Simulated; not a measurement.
# Eu2Pb2Te2SeS2, r2SCAN: a self-consistent calculation at fixed positions

Program: an electronic-structure code (development build), plane waves with its own PAW datasets. The cell is a crystal's, with a point defect. It was generated, and needn't be a real material.

## Input

Lengths are in Å, energies in eV and positions fractional. Keys for the starting density, mixing and convergence are left out.

```yaml
crystal:
  lattice:
    - [2.18903, 3.771476, 0.036214]
    - [-2.149607, 3.748715, 0.052376]
    - [-0.064311, 0.203527, 16.735464]
  atoms:
    - { symbol: Eu, position: [0.010079, 0.016478, 0.193246] }
    - { symbol: Eu, position: [0.001891, 0.011229, 0.811141] }
    - { symbol: Pb, position: [0.265332, 0.403454, 0.596502] }
    - { symbol: Pb, position: [0.697608, 0.644582, 0.387332] }
    - { symbol: Te, position: [0.37237, 0.30593, 0.910592] }
    - { symbol: Te, position: [0.673941, 0.638601, 0.079999] }
    - { symbol: Se, position: [0.316629, 0.301918, 0.298082] }
    - { symbol: S, position: [0.65131, 0.694782, 0.704017] }
    - { symbol: S, position: [0.034436, 0.980896, 0.501915] }
kpoints:
  mp_grid: { grid: [5, 5, 1], shift: [0.5, 0.0, 0.5] }
magnetization:
  spin_polarized: false
scf:
  occupations: { method: fermi_dirac, width: 0.0715 }
  lower_state_search: standard
hamiltonian:
  pseudopotentials: { kind: paw }
  xc: r2scan
basis:
  ecutwfc: 500
```

## Result

- Free energy: -62676.7610 eV per cell, -6964.0846 eV per atom (its zero depends on the PAW datasets)
- Energy extrapolated to zero smearing: -62676.7452 eV per cell
- Valence electrons: 122
- k-points at the start of the run: 13
- Spin: not polarised

Electrons near each atom are the smooth valence density's integral over a sphere (radii in Å: Eu 1.40, Pb 1.40, Te 1.40, Se 1.40, S 1.32). The spheres may overlap, only waves up to 11 Å⁻¹ are summed, and the values aren't ionic charges.

| Atom | Electrons |
|---|---|
| Eu 1 | 14.66 |
| Eu 2 | 14.63 |
| Pb 3 | 11.84 |
| Pb 4 | 11.87 |
| Te 5 | 14.22 |
| Te 6 | 14.12 |
| Se 7 | 15.17 |
| S 8 | 5.26 |
| S 9 | 5.25 |

Long-wave Fourier components of the smooth valence density, as its integral over the cell times exp(-iG·r), in electrons:

| h k l | d, Å | Re | Im |
|---|---|---|---|
| 0 0 1 | 16.732 | 5.31 | -9.80 |
| 0 0 2 | 8.366 | -13.5 | 7.57 |
| 0 0 3 | 5.577 | -6.93 | 8.05 |
| 0 0 4 | 4.183 | -17.0 | -13.6 |
| 1 0 0 | 3.775 | 2.23 | -8.58 |
| 1 1 0 | 3.759 | -3.63 | 2.27 |
| 0 1 0 | 3.740 | -3.05 | -9.90 |
| 1 0 1 | 3.687 | 4.17 | 8.14 |
| 1 1 1 | 3.687 | -2.45 | 3.35 |
| 1 0 -1 | 3.678 | -6.75 | 3.33 |
| 0 1 1 | 3.665 | 9.15 | 2.20 |
| 1 1 -1 | 3.649 | 16.9 | -10.3 |
| 0 1 -1 | 3.636 | 4.30 | -4.51 |
| 1 1 2 | 3.460 | -19.4 | -7.23 |

This state isn't known to be the ground state.
